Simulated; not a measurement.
# H2Al2Sr, PBE: a self-consistent calculation at fixed positions

Program: an electronic-structure code (development build), plane waves with its own PAW datasets. The cell is strained, with displaced atoms. It was generated, and needn't be a real material.

## Input

Lengths are in Å, energies in eV and positions fractional. Keys for the starting density, mixing and convergence are left out.

```yaml
crystal:
  lattice:
    - [2.261078, 3.842453, -0.099919]
    - [-2.302583, 3.866416, -0.122077]
    - [0.023119, -0.133724, 4.91814]
  atoms:
    - { symbol: H, position: [0.375711, 0.327797, 0.135963] }
    - { symbol: H, position: [0.667844, 0.668256, 0.913804] }
    - { symbol: Al, position: [0.311307, 0.392572, 0.478042] }
    - { symbol: Al, position: [0.689057, 0.649827, 0.517937] }
    - { symbol: Sr, position: [0.990291, 0.049544, 0.966507] }
kpoints:
  mp_grid: { grid: [5, 5, 4], shift: [0.5, 0.0, 0.0] }
magnetization:
  spin_polarized: false
scf:
  occupations: { method: fermi_dirac, width: 0.0551 }
  lower_state_search: "off"
hamiltonian:
  pseudopotentials: { kind: paw }
  xc: pbe
basis:
  ecutwfc: 420
```

## Result

- Free energy: -4651.9300 eV per cell, -930.3860 eV per atom (its zero depends on the PAW datasets)
- Energy extrapolated to zero smearing: -4651.9269 eV per cell
- Valence electrons: 18
- k-points at the start of the run: 51
- Spin: not polarised

Electrons near each atom are the smooth valence density's integral over a sphere (radii in Å: H 0.66, Al 1.40, Sr 1.40). The spheres may overlap, only waves up to 11 Å⁻¹ are summed, and the values aren't ionic charges.

| Atom | Electrons |
|---|---|
| H 1 | 0.67 |
| H 2 | 0.63 |
| Al 3 | 2.25 |
| Al 4 | 2.14 |
| Sr 5 | 8.01 |

Long-wave Fourier components of the smooth valence density, as its integral over the cell times exp(-iG·r), in electrons:

| h k l | d, Å | Re | Im |
|---|---|---|---|
| 0 0 1 | 4.912 | 4.88 | 1.25 |
| 0 1 0 | 3.943 | 3.33 | -1.68 |
| 1 0 0 | 3.908 | 4.11 | 0.51 |
| 1 1 0 | 3.850 | 4.16 | -1.25 |
| 0 1 -1 | 3.131 | 5.46 | -2.51 |
| 1 1 -1 | 3.116 | 3.25 | -2.26 |
| 1 0 -1 | 3.089 | 5.36 | -0.70 |
| 1 0 1 | 3.028 | 3.33 | 1.68 |
| 0 1 1 | 3.022 | 3.89 | -0.34 |
| 1 1 1 | 2.951 | 5.35 | -0.35 |
| 0 0 2 | 2.456 | 3.78 | 1.35 |
| 1 -1 0 | 2.282 | 3.89 | 0.93 |
| 1 2 0 | 2.247 | 3.51 | -1.67 |
| 2 1 0 | 2.227 | 3.65 | -0.80 |

This state isn't known to be the ground state.
